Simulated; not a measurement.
# Mg6Ce2, r2SCAN +U: a self-consistent calculation at fixed positions

Program: an electronic-structure code (development build), plane waves with its own PAW datasets. The cell matches entry 1524389 of the Crystallography Open Database, at 1.002 times its volume per atom.

## Input

Lengths are in Å, energies in eV and positions fractional. Keys for the starting density, mixing and convergence are left out.

```yaml
crystal:
  lattice:
    - [0.0, 7.44950228, 7.44950228]
    - [3.72475114, 0.0, 3.72475114]
    - [3.72475114, 3.72475114, 0.0]
  atoms:
    - { symbol: Mg, position: [0.125, 0.25, 0.25] }
    - { symbol: Mg, position: [0.625, 0.25, 0.25] }
    - { symbol: Mg, position: [0.375, 0.75, 0.75] }
    - { symbol: Mg, position: [0.875, 0.75, 0.75] }
    - { symbol: Mg, position: [0.25, 0.5, 0.5] }
    - { symbol: Mg, position: [0.75, 0.5, 0.5] }
    - { symbol: Ce, position: [0.0, 0.0, 0.0], spin: 1.0 }
    - { symbol: Ce, position: [0.5, 0.0, 0.0], spin: 1.0 }
kpoints:
  mp_grid: { grid: [2, 4, 4], shift: [0.0, 0.0, 0.0] }
magnetization:
  spin_polarized: true
scf:
  occupations: { method: fermi_dirac }
  lower_state_search: full
hamiltonian:
  pseudopotentials: { kind: paw }
  xc: r2scan
  hubbard:
    projectors: all-electron-ortho-atomic
    sites: [{ species: Ce, l: f, u_eff: 6.73 }]
basis:
  ecutwfc: 500
```

## Result

- Free energy: -24738.1831 eV per cell, -3092.2729 eV per atom (its zero depends on the PAW datasets)
- Energy extrapolated to zero smearing: -24738.1364 eV per cell
- Valence electrons: 84
- k-points at the start of the run: 20 (the crystal's symmetry wasn't imposed)
- Spin: collinear
- Total spin moment of the cell: about 0.0 μB

Electrons near each atom are the smooth valence density's integral over a sphere (radii in Å: Mg 1.40, Ce 1.40). The spheres may overlap, only waves up to 11 Å⁻¹ are summed, and the values aren't ionic charges. The spin moments are the program's own, from other spheres that don't overlap.

| Atom | Electrons | Spin moment, μB |
|---|---|---|
| Mg 1 | 8.93 | -0.01 |
| Mg 2 | 8.93 | 0.01 |
| Mg 3 | 8.93 | 0.01 |
| Mg 4 | 8.93 | -0.01 |
| Mg 5 | 8.82 | 0.00 |
| Mg 6 | 8.82 | 0.00 |
| Ce 7 | 9.36 | -1.09 |
| Ce 8 | 9.36 | 1.09 |

Long-wave Fourier components of the smooth valence density, as its integral over the cell times exp(-iG·r), in electrons:

| h k l | d, Å | Re | Im |
|---|---|---|---|
| 0 0 1 | 4.301 | -2.03 | 0.00 |
| 0 1 0 | 4.301 | -2.03 | 0.00 |
| 2 0 0 | 4.301 | -2.03 | 0.00 |
| 2 1 1 | 4.301 | -2.03 | 0.00 |
| 0 1 1 | 3.725 | -3.25 | 0.00 |
| 2 0 1 | 3.725 | -3.25 | 0.00 |
| 2 1 0 | 3.725 | -3.25 | 0.00 |
| 0 1 -1 | 2.634 | 46.8 | 0.00 |
| 2 0 -1 | 2.634 | 46.8 | 0.00 |
| 2 1 2 | 2.634 | 46.8 | 0.00 |
| 2 2 1 | 2.634 | 46.8 | 0.00 |
| 2 -1 0 | 2.634 | 46.8 | 0.00 |
| 4 1 1 | 2.634 | 46.8 | 0.00 |
| 2 1 -1 | 2.246 | -7.42 | 0.00 |

This state isn't known to be the ground state. An open f shell has many self-consistent states, and a run often ends in a higher one.
